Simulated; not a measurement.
# Rh2Si2Dy, BLYP: a self-consistent calculation at fixed positions

Program: an electronic-structure code (development build), plane waves with its own PAW datasets. The cell matches entry 1541023 of the Crystallography Open Database, at 1.007 times its volume per atom.

## Input

Lengths are in Å, energies in eV and positions fractional. Keys for the starting density, mixing and convergence are left out.

```yaml
crystal:
  lattice:
    - [0.0, 4.031087, 0.0]
    - [4.031087, 0.0, 0.0]
    - [2.015544, 2.015544, -4.97722]
  atoms:
    - { symbol: Rh, position: [0.75, 0.25, 0.5] }
    - { symbol: Rh, position: [0.25, 0.75, 0.5] }
    - { symbol: Si, position: [0.375, 0.375, 0.25] }
    - { symbol: Si, position: [0.625, 0.625, 0.75] }
    - { symbol: Dy, position: [0.0, 0.0, 0.0] }
kpoints:
  mp_grid: { grid: [5, 5, 4], shift: [0.5, 0.5, 0.5] }
magnetization:
  spin_polarized: false
scf:
  occupations: { method: methfessel_paxton, width: 0.0825 }
  lower_state_search: "off"
hamiltonian:
  pseudopotentials: { kind: paw }
  xc: blyp
basis:
  ecutwfc: 420
```

## Result

- Free energy: -24741.1966 eV per cell, -4948.2393 eV per atom (its zero depends on the PAW datasets)
- Energy extrapolated to zero smearing: -24741.1967 eV per cell
- Valence electrons: 62
- k-points at the start of the run: 30
- Spin: not polarised

Electrons near each atom are the smooth valence density's integral over a sphere (radii in Å: Rh 1.40, Si 1.40, Dy 1.40). The spheres may overlap, only waves up to 11 Å⁻¹ are summed, and the values aren't ionic charges.

| Atom | Electrons |
|---|---|
| Rh 1 | 16.66 |
| Rh 2 | 16.66 |
| Si 3 | 3.97 |
| Si 4 | 3.97 |
| Dy 5 | 17.93 |

Long-wave Fourier components of the smooth valence density, as its integral over the cell times exp(-iG·r), in electrons:

| h k l | d, Å | Re | Im |
|---|---|---|---|
| 0 0 1 | 4.977 | -12.0 | 0.00 |
| 0 1 0 | 3.736 | 12.0 | 0.00 |
| 0 1 1 | 3.736 | 12.0 | 0.00 |
| 1 0 0 | 3.736 | 12.0 | 0.00 |
| 1 0 1 | 3.736 | 12.0 | 0.00 |
| 1 -1 0 | 2.850 | -6.46 | 0.00 |
| 1 1 1 | 2.850 | -6.46 | 0.00 |
| 0 1 2 | 2.562 | 12.1 | 0.00 |
| 0 1 -1 | 2.562 | 12.1 | 0.00 |
| 1 0 2 | 2.562 | 12.1 | 0.00 |
| 1 0 -1 | 2.562 | 12.1 | 0.00 |
| 0 0 2 | 2.489 | 27.5 | 0.00 |
| 1 1 0 | 2.474 | 28.6 | 0.00 |
| 1 1 2 | 2.474 | 28.6 | 0.00 |

A later search on this cell and these settings reached a state 20 meV per atom lower, so the state above isn't the ground state.
